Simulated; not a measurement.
# Eu2Sn2As2, PBE: a self-consistent calculation at fixed positions

Program: an electronic-structure code (development build), plane waves with its own PAW datasets. The cell is a known structure type with other elements put in, then strained and with its atoms displaced. It was generated, and needn't be a real material.

## Input

Lengths are in Å, energies in eV and positions fractional. Keys for the starting density, mixing and convergence are left out.

```yaml
crystal:
  lattice:
    - [4.136259, 0.00778, -0.04926]
    - [0.00778, 4.163941, 0.00537]
    - [-0.101044, 0.011015, 8.622219]
  atoms:
    - { symbol: Eu, position: [0.218463, 0.272775, 0.672923] }
    - { symbol: Eu, position: [0.727247, 0.743928, 0.312999] }
    - { symbol: Sn, position: [0.221263, 0.247174, 0.034555] }
    - { symbol: Sn, position: [0.717019, 0.765085, 0.91317] }
    - { symbol: As, position: [0.270292, 0.260031, 0.328552] }
    - { symbol: As, position: [0.72992, 0.749239, 0.646967] }
kpoints:
  mp_grid: { grid: [4, 4, 2], shift: [0.5, 0.5, 0.0] }
magnetization:
  spin_polarized: false
scf:
  occupations: { method: fermi_dirac }
  lower_state_search: "off"
hamiltonian:
  pseudopotentials: { kind: paw }
  xc: pbe
basis:
  ecutwfc: 420
```

## Result

- Free energy: -39284.7134 eV per cell, -6547.4522 eV per atom (its zero depends on the PAW datasets)
- Energy extrapolated to zero smearing: -39283.8663 eV per cell
- Valence electrons: 92
- k-points at the start of the run: 16
- Spin: not polarised

Electrons near each atom are the smooth valence density's integral over a sphere (radii in Å: Eu 1.40, Sn 1.40, As 1.40). The spheres may overlap, only waves up to 11 Å⁻¹ are summed, and the values aren't ionic charges.

| Atom | Electrons |
|---|---|
| Eu 1 | 14.83 |
| Eu 2 | 14.81 |
| Sn 3 | 12.30 |
| Sn 4 | 12.43 |
| As 5 | 14.27 |
| As 6 | 14.45 |

Long-wave Fourier components of the smooth valence density, as its integral over the cell times exp(-iG·r), in electrons:

| h k l | d, Å | Re | Im |
|---|---|---|---|
| 0 0 1 | 8.620 | -4.93 | 2.15 |
| 0 0 2 | 4.310 | -11.5 | 1.96 |
| 0 1 0 | 4.164 | -1.89 | 0.09 |
| 1 0 0 | 4.135 | -2.65 | 0.05 |
| 1 0 -1 | 3.763 | 6.80 | -4.08 |
| 0 1 1 | 3.753 | -3.46 | -1.86 |
| 0 1 -1 | 3.746 | 7.97 | -1.83 |
| 1 0 1 | 3.695 | -4.51 | 0.43 |
| 1 0 -2 | 3.020 | 8.49 | 2.40 |
| 0 1 2 | 2.999 | -5.18 | -1.15 |
| 0 1 -2 | 2.991 | 8.96 | -3.16 |
| 1 0 2 | 2.949 | -5.24 | -6.50 |
| 1 1 0 | 2.940 | -54.1 | -4.09 |
| 1 -1 0 | 2.929 | 53.4 | 8.35 |

This state isn't known to be the ground state.
